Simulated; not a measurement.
# CrAs, PBE: a self-consistent calculation at fixed positions

Program: an electronic-structure code (development build), plane waves with its own PAW datasets. The cell is a known structure type with other elements put in, at an estimated volume. It was generated, and needn't be a real material.

## Input

Lengths are in Å, energies in eV and positions fractional. Keys for the starting density, mixing and convergence are left out.

```yaml
crystal:
  lattice:
    - [0.0, 2.63313959, 2.63313959]
    - [2.63313959, 0.0, 2.63313959]
    - [2.63313959, 2.63313959, 0.0]
  atoms:
    - { symbol: Cr, position: [0.0, 0.0, 0.0], spin: 3.0 }
    - { symbol: As, position: [0.5, 0.5, 0.5] }
kpoints:
  mp_grid: { grid: [6, 6, 6], shift: [0.0, 0.0, 0.0] }
magnetization:
  spin_polarized: true
scf:
  occupations: { method: fermi_dirac, width: 0.0194 }
hamiltonian:
  pseudopotentials: { kind: paw }
  xc: pbe
basis:
  ecutwfc: 420
```

## Result

- Free energy: -8233.8209 eV per cell, -4116.9105 eV per atom (its zero depends on the PAW datasets)
- Energy extrapolated to zero smearing: -8233.8193 eV per cell
- Valence electrons: 29
- k-points at the start of the run: 16
- Spin: collinear
- Total spin moment of the cell: about 3.0 μB

Electrons near each atom are the smooth valence density's integral over a sphere (radii in Å: Cr 1.40, As 1.40). The spheres may overlap, only waves up to 11 Å⁻¹ are summed, and the values aren't ionic charges. The spin moments are the program's own, from other spheres that don't overlap.

| Atom | Electrons | Spin moment, μB |
|---|---|---|
| Cr 1 | 13.12 | 2.99 |
| As 2 | 14.20 | -0.20 |

Long-wave Fourier components of the smooth valence density, as the integral over the cell of the density times exp(-iG·r), in electrons:

| h k l | d, Å | Re | Im |
|---|---|---|---|
| 0 0 1 | 3.041 | -0.71 | 0.00 |
| 0 1 0 | 3.041 | -0.71 | 0.00 |
| 1 0 0 | 3.041 | -0.71 | 0.00 |
| 1 1 1 | 3.041 | -0.71 | 0.00 |
| 0 1 1 | 2.633 | 17.7 | 0.00 |
| 1 0 1 | 2.633 | 17.7 | 0.00 |
| 1 1 0 | 2.633 | 17.7 | 0.00 |
| 0 1 -1 | 1.862 | 12.8 | 0.00 |
| 1 0 -1 | 1.862 | 12.8 | 0.00 |
| 1 1 2 | 1.862 | 12.8 | 0.00 |
| 1 -1 0 | 1.862 | 12.8 | 0.00 |
| 1 2 1 | 1.862 | 12.8 | 0.00 |
| 2 1 1 | 1.862 | 12.8 | 0.00 |
| 0 1 2 | 1.588 | -0.49 | 0.00 |

This state isn't known to be the ground state.
